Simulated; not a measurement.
# I4Ag2Hg, r2SCAN: a self-consistent calculation at fixed positions

Program: an electronic-structure code (development build), plane waves with its own PAW datasets. The cell is a crystal's, with a point defect. It was generated, and needn't be a real material.

## Input

Lengths are in Å, energies in eV and positions fractional. Keys for the starting density, mixing and convergence are left out.

```yaml
crystal:
  lattice:
    - [6.50103, 0.032956, 0.117576]
    - [0.032956, 6.366909, -0.072306]
    - [0.11864, -0.07296, 6.375041]
  atoms:
    - { symbol: I, position: [0.00583, 0.010025, 0.012811] }
    - { symbol: Ag, position: [0.974253, 0.521605, 0.526757] }
    - { symbol: Ag, position: [0.511358, 0.996337, 0.462377] }
    - { symbol: I, position: [0.264656, 0.258448, 0.27923] }
    - { symbol: I, position: [0.254164, 0.745466, 0.720663] }
    - { symbol: I, position: [0.749603, 0.75128, 0.273662] }
    - { symbol: Hg, position: [0.758806, 0.22395, 0.698288] }
kpoints:
  mp_grid: { grid: [3, 3, 3], shift: [0.0, 0.5, 0.0] }
magnetization:
  spin_polarized: false
scf:
  occupations: { method: methfessel_paxton, width: 0.1983 }
  lower_state_search: "off"
hamiltonian:
  pseudopotentials: { kind: paw }
  xc: r2scan
basis:
  ecutwfc: 500
```

## Result

- Free energy: -59145.2787 eV per cell, -8449.3255 eV per atom (its zero depends on the PAW datasets)
- Energy extrapolated to zero smearing: -59145.2779 eV per cell
- Valence electrons: 126
- k-points at the start of the run: 14
- Spin: not polarised

Electrons near each atom are the smooth valence density's integral over a sphere (radii in Å: I 1.40, Ag 1.40, Hg 1.40). The spheres may overlap, only waves up to 11 Å⁻¹ are summed, and the values aren't ionic charges.

| Atom | Electrons |
|---|---|
| I 1 | 15.11 |
| Ag 2 | 18.11 |
| Ag 3 | 18.24 |
| I 4 | 15.12 |
| I 5 | 15.12 |
| I 6 | 15.22 |
| Hg 7 | 18.62 |

Long-wave Fourier components of the smooth valence density, as the integral over the cell of the density times exp(-iG·r), in electrons:

| h k l | d, Å | Re | Im |
|---|---|---|---|
| 1 0 0 | 6.497 | 13.8 | 6.38 |
| 0 0 1 | 6.371 | -32.2 | -0.19 |
| 0 1 0 | 6.365 | 16.7 | -0.90 |
| 1 0 1 | 4.635 | 10.9 | 0.60 |
| 1 1 0 | 4.572 | -15.2 | 2.79 |
| 0 1 -1 | 4.556 | 10.8 | 4.50 |
| 1 -1 0 | 4.522 | -19.7 | 1.08 |
| 1 0 -1 | 4.467 | 15.2 | -13.2 |
| 0 1 1 | 4.452 | 14.1 | -4.75 |
| 1 -1 1 | 3.763 | 39.4 | -46.5 |
| 1 1 1 | 3.731 | 37.4 | 46.4 |
| 1 1 -1 | 3.698 | 36.4 | -50.7 |
| 1 -1 -1 | 3.617 | 44.3 | 49.6 |
| 2 0 0 | 3.249 | -8.85 | 5.47 |

This state isn't known to be the ground state.
